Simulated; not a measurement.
# Ge2YbRh2, a composed functional: a self-consistent calculation at fixed positions

Program: an electronic-structure code (development build), plane waves with its own PAW datasets. The cell is strained, with displaced atoms. It was generated, and needn't be a real material.

## Input

Lengths are in Å, energies in eV and positions fractional. Keys for the starting density, mixing and convergence are left out.

```yaml
crystal:
  lattice:
    - [-0.001726, 4.108087, 0.07416]
    - [4.232588, -0.001726, 0.029555]
    - [2.078814, 1.961303, -4.995749]
  atoms:
    - { symbol: Ge, position: [0.343402, 0.364185, 0.311741] }
    - { symbol: Ge, position: [0.616889, 0.560564, 0.759134] }
    - { symbol: Yb, position: [0.970806, 0.983716, 0.019225] }
    - { symbol: Rh, position: [0.76525, 0.252703, 0.470402] }
    - { symbol: Rh, position: [0.273758, 0.762254, 0.496301] }
kpoints:
  mp_grid: { grid: [3, 3, 2], shift: [0, 0, 0] }
magnetization:
  spin_polarized: false
scf:
  occupations: { method: fermi_dirac }
hamiltonian:
  pseudopotentials: { kind: paw }
  xc: { exchange: pbesol, correlation: pbesol, exx: { coeff: 0.397 } }
basis:
  ecutwfc: 420
```

## Result

The hybrid ran on the mesh above. Its free energy and density were then corrected to a 5×5×4 mesh, by adding the change that a PBEsol run showed between the two meshes.

- Free energy: -35014.6835 eV per cell, -7002.9367 eV per atom (its zero depends on the PAW datasets)
- Valence electrons: 86
- k-points at the start of the run: 10
- Spin: not polarised

Electrons near each atom are the smooth valence density's integral over a sphere (radii in Å: Ge 1.40, Yb 1.40, Rh 1.40). The spheres may overlap, only waves up to 11 Å⁻¹ are summed, and the values aren't ionic charges.

| Atom | Electrons |
|---|---|
| Ge 1 | 13.89 |
| Ge 2 | 13.19 |
| Yb 3 | 22.14 |
| Rh 4 | 16.75 |
| Rh 5 | 16.67 |

Long-wave Fourier components of the smooth valence density, as its integral over the cell times exp(-iG·r), in electrons:

| h k l | d, Å | Re | Im |
|---|---|---|---|
| 0 0 1 | 5.045 | -11.9 | -4.61 |
| 0 1 0 | 3.923 | 2.08 | -2.31 |
| 0 1 1 | 3.883 | 6.36 | -0.65 |
| 1 0 0 | 3.852 | 3.60 | 1.76 |
| 1 0 1 | 3.756 | 7.52 | 2.47 |
| 1 -1 0 | 2.949 | 13.6 | 0.86 |
| 1 1 1 | 2.945 | 13.5 | 6.63 |
| 0 1 -1 | 2.651 | 27.2 | 8.80 |
| 1 0 -1 | 2.649 | 28.0 | 10.0 |
| 0 1 2 | 2.615 | 35.2 | -5.05 |
| 1 1 0 | 2.584 | 34.4 | 1.67 |
| 1 -1 -1 | 2.564 | 25.9 | -1.08 |
| 1 0 2 | 2.557 | 25.8 | -5.91 |
| 1 -1 1 | 2.528 | 34.2 | -0.51 |

This state isn't known to be the ground state.
